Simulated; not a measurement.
# ZnAgF3, r2SCAN: a self-consistent calculation at fixed positions

Program: an electronic-structure code (development build), plane waves with its own PAW datasets. The cell is strained, with displaced atoms. It was generated, and needn't be a real material.

## Input

Lengths are in Å, energies in eV and positions fractional. Keys for the starting density, mixing and convergence are left out.

```yaml
crystal:
  lattice:
    - [3.96147, -0.000737, -0.002851]
    - [-0.000737, 3.952146, 0.002016]
    - [-0.002851, 0.002016, 3.952932]
  atoms:
    - { symbol: Zn, position: [0.521034, 0.496763, 0.500487] }
    - { symbol: Ag, position: [0.995379, 0.987055, 0.988719] }
    - { symbol: F, position: [0.515229, 0.468308, 0.001648] }
    - { symbol: F, position: [0.98947, 0.479333, 0.502411] }
    - { symbol: F, position: [0.50833, 0.01635, 0.517217] }
kpoints:
  mp_grid: { grid: [5, 5, 5], shift: [0.5, 0.5, 0.0] }
magnetization:
  spin_polarized: false
scf:
  occupations: { method: fermi_dirac }
  lower_state_search: "off"
hamiltonian:
  pseudopotentials: { kind: paw }
  xc: r2scan
basis:
  ecutwfc: 500
```

## Result

- Free energy: -13359.9486 eV per cell, -2671.9897 eV per atom (its zero depends on the PAW datasets)
- Energy extrapolated to zero smearing: -13359.9486 eV per cell
- Valence electrons: 52
- k-points at the start of the run: 63
- Spin: not polarised

Electrons near each atom are the smooth valence density's integral over a sphere (radii in Å: Zn 1.40, Ag 1.40, F 0.96). The spheres may overlap, only waves up to 11 Å⁻¹ are summed, and the values aren't ionic charges.

| Atom | Electrons |
|---|---|
| Zn 1 | 12.00 |
| Ag 2 | 17.69 |
| F 3 | 6.75 |
| F 4 | 6.76 |
| F 5 | 6.76 |

Long-wave Fourier components of the smooth valence density, as its integral over the cell times exp(-iG·r), in electrons:

| h k l | d, Å | Re | Im |
|---|---|---|---|
| 1 0 0 | 3.962 | -0.70 | 3.00 |
| 0 0 1 | 3.953 | -0.80 | 1.77 |
| 0 1 0 | 3.952 | -0.71 | -1.64 |
| 1 0 -1 | 2.800 | 14.8 | -1.24 |
| 1 -1 0 | 2.798 | 14.5 | -3.34 |
| 1 1 0 | 2.797 | 14.9 | 0.76 |
| 0 1 1 | 2.796 | 14.9 | 2.69 |
| 1 0 1 | 2.796 | 14.7 | -0.45 |
| 0 1 -1 | 2.793 | 14.9 | -0.05 |
| 1 -1 -1 | 2.286 | 16.3 | -0.94 |
| 1 1 -1 | 2.284 | 16.4 | 2.45 |
| 1 1 1 | 2.283 | 16.2 | 2.70 |
| 1 -1 1 | 2.282 | 16.4 | -0.69 |
| 2 0 0 | 1.981 | 26.4 | -1.85 |

This state isn't known to be the ground state.
